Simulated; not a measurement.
# B3BiO6, PBE: a self-consistent calculation at fixed positions

Program: an electronic-structure code (development build), plane waves with its own PAW datasets. The cell is a slab in vacuum. It was generated, and needn't be a real material.

## Input

Lengths are in Å, energies in eV and positions fractional. Keys for the starting density, mixing and convergence are left out.

```yaml
crystal:
  lattice:
    - [4.311687, 0.0, 0.0]
    - [1.351804, -6.477521, 0.0]
    - [0.0, 0.0, 19.93026755]
  atoms:
    - { symbol: B, position: [0.835643, 0.507751, 0.49791528] }
    - { symbol: B, position: [0.407799, 0.335064, 0.47357024] }
    - { symbol: B, position: [0.04597, 0.73544, 0.573513] }
    - { symbol: Bi, position: [0.040437, 0.013623, 0.426487] }
    - { symbol: O, position: [0.502114, 0.48359, 0.48816798] }
    - { symbol: O, position: [0.908038, 0.569034, 0.55544573] }
    - { symbol: O, position: [0.561733, 0.140881, 0.45303012] }
    - { symbol: O, position: [0.081065, 0.914556, 0.54084091] }
    - { symbol: O, position: [0.840553, 0.719255, 0.442368] }
    - { symbol: O, position: [0.098443, 0.343463, 0.46701299] }
kpoints:
  mp_grid: { grid: [4, 3, 1], shift: [0.0, 0.5, 0.0] }
magnetization:
  spin_polarized: false
scf:
  occupations: { method: fermi_dirac }
  lower_state_search: "off"
hamiltonian:
  pseudopotentials: { kind: paw }
  xc: pbe
efield:
  axis: 3
  dipole_correction: true
basis:
  ecutwfc: 420
```

## Result

- Free energy: -16268.0659 eV per cell, -1626.8066 eV per atom (its zero depends on the PAW datasets)
- Energy extrapolated to zero smearing: -16268.0518 eV per cell
- Valence electrons: 60
- k-points at the start of the run: 7
- Spin: not polarised

Electrons near each atom are the smooth valence density's integral over a sphere (radii in Å: B 1.15, Bi 1.40, O 0.95). The spheres may overlap, only waves up to 11 Å⁻¹ are summed, and the values aren't ionic charges.

| Atom | Electrons |
|---|---|
| B 1 | 4.96 |
| B 2 | 6.58 |
| B 3 | 3.91 |
| Bi 4 | 12.60 |
| O 5 | 6.17 |
| O 6 | 6.07 |
| O 7 | 5.87 |
| O 8 | 5.69 |
| O 9 | 5.52 |
| O 10 | 6.02 |

Long-wave Fourier components of the smooth valence density, as the integral over the cell of the density times exp(-iG·r), in electrons:

| h k l | d, Å | Re | Im |
|---|---|---|---|
| 0 0 1 | 19.930 | -56.1 | -7.74 |
| 0 0 2 | 9.965 | 45.5 | 13.7 |
| 0 0 3 | 6.643 | -30.8 | -16.7 |
| 0 1 0 | 6.478 | 2.15 | 0.58 |
| 0 1 1 | 6.160 | -4.52 | -5.50 |
| 0 1 -1 | 6.160 | 2.51 | 5.15 |
| 0 1 2 | 5.431 | 4.48 | 8.08 |
| 0 1 -2 | 5.431 | -8.49 | -9.92 |
| 0 0 4 | 4.983 | 15.4 | 16.5 |
| 0 1 3 | 4.638 | -2.73 | -7.63 |
| 0 1 -3 | 4.638 | 14.4 | 12.3 |
| 1 0 0 | 4.221 | 16.9 | 1.23 |
| 1 0 1 | 4.129 | -14.9 | -2.05 |
| 1 0 -1 | 4.129 | -15.1 | -0.28 |

This state isn't known to be the ground state.
